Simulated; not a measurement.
# Ge2Zr2Se2, r2SCAN with spin-orbit coupling: a self-consistent calculation at fixed positions

Program: an electronic-structure code (development build), plane waves with its own PAW datasets. The cell is strained, with displaced atoms. It was generated, and needn't be a real material.

## Input

Lengths are in Å, energies in eV and positions fractional. Keys for the starting density, mixing and convergence are left out.

```yaml
crystal:
  lattice:
    - [3.660779, -2.2e-05, 0.011332]
    - [-2.2e-05, 3.67107, -0.011321]
    - [0.025305, -0.02528, 8.234747]
  atoms:
    - { symbol: Ge, position: [0.991918, 0.998412, 0.992536] }
    - { symbol: Ge, position: [0.511977, 0.518998, 0.997383] }
    - { symbol: Zr, position: [0.993443, 0.507401, 0.262584] }
    - { symbol: Zr, position: [0.490138, 0.002684, 0.738764] }
    - { symbol: Se, position: [0.981502, 0.525591, 0.62903] }
    - { symbol: Se, position: [0.500549, 0.006844, 0.376313] }
kpoints:
  mp_grid: { grid: [5, 5, 3], shift: [0.5, 0.5, 0.0] }
magnetization:
  noncollinear: true
  spin_orbit: true
scf:
  occupations: { method: fermi_dirac }
hamiltonian:
  pseudopotentials: { kind: paw_fr }
  xc: r2scan
basis:
  ecutwfc: 500
```

## Result

- Free energy: -27936.8916 eV per cell, -4656.1486 eV per atom (its zero depends on the PAW datasets)
- Energy extrapolated to zero smearing: -27936.8660 eV per cell
- Valence electrons: 84
- k-points at the start of the run: 38
- Spin: spinor wavefunctions, with every site's spin moment under 0.01 μB

Electrons near each atom are the smooth valence density's integral over a sphere (radii in Å: Ge 1.40, Zr 1.40, Se 1.40). The spheres may overlap, only waves up to 11 Å⁻¹ are summed, and the values aren't ionic charges.

| Atom | Electrons |
|---|---|
| Ge 1 | 13.31 |
| Ge 2 | 13.31 |
| Zr 3 | 9.98 |
| Zr 4 | 10.06 |
| Se 5 | 15.27 |
| Se 6 | 15.26 |

Long-wave Fourier components of the smooth valence density, as its integral over the cell times exp(-iG·r), in electrons:

| h k l | d, Å | Re | Im |
|---|---|---|---|
| 0 0 1 | 8.235 | 3.65 | 1.20 |
| 0 0 2 | 4.117 | 6.36 | 1.57 |
| 0 1 0 | 3.671 | 0.25 | 3.05 |
| 1 0 0 | 3.661 | -0.08 | 2.67 |
| 0 1 -1 | 3.361 | 1.08 | 3.35 |
| 1 0 1 | 3.353 | -0.03 | 4.02 |
| 0 1 1 | 3.345 | -1.58 | -2.62 |
| 1 0 -1 | 3.337 | 0.58 | -3.38 |
| 0 1 -2 | 2.748 | -1.33 | -18.6 |
| 0 0 3 | 2.745 | 35.2 | 0.95 |
| 1 0 2 | 2.744 | 0.34 | -17.3 |
| 0 1 2 | 2.732 | 2.68 | 20.4 |
| 1 0 -2 | 2.727 | -1.70 | 19.6 |
| 1 1 0 | 2.592 | -11.8 | -0.48 |

This state isn't known to be the ground state.
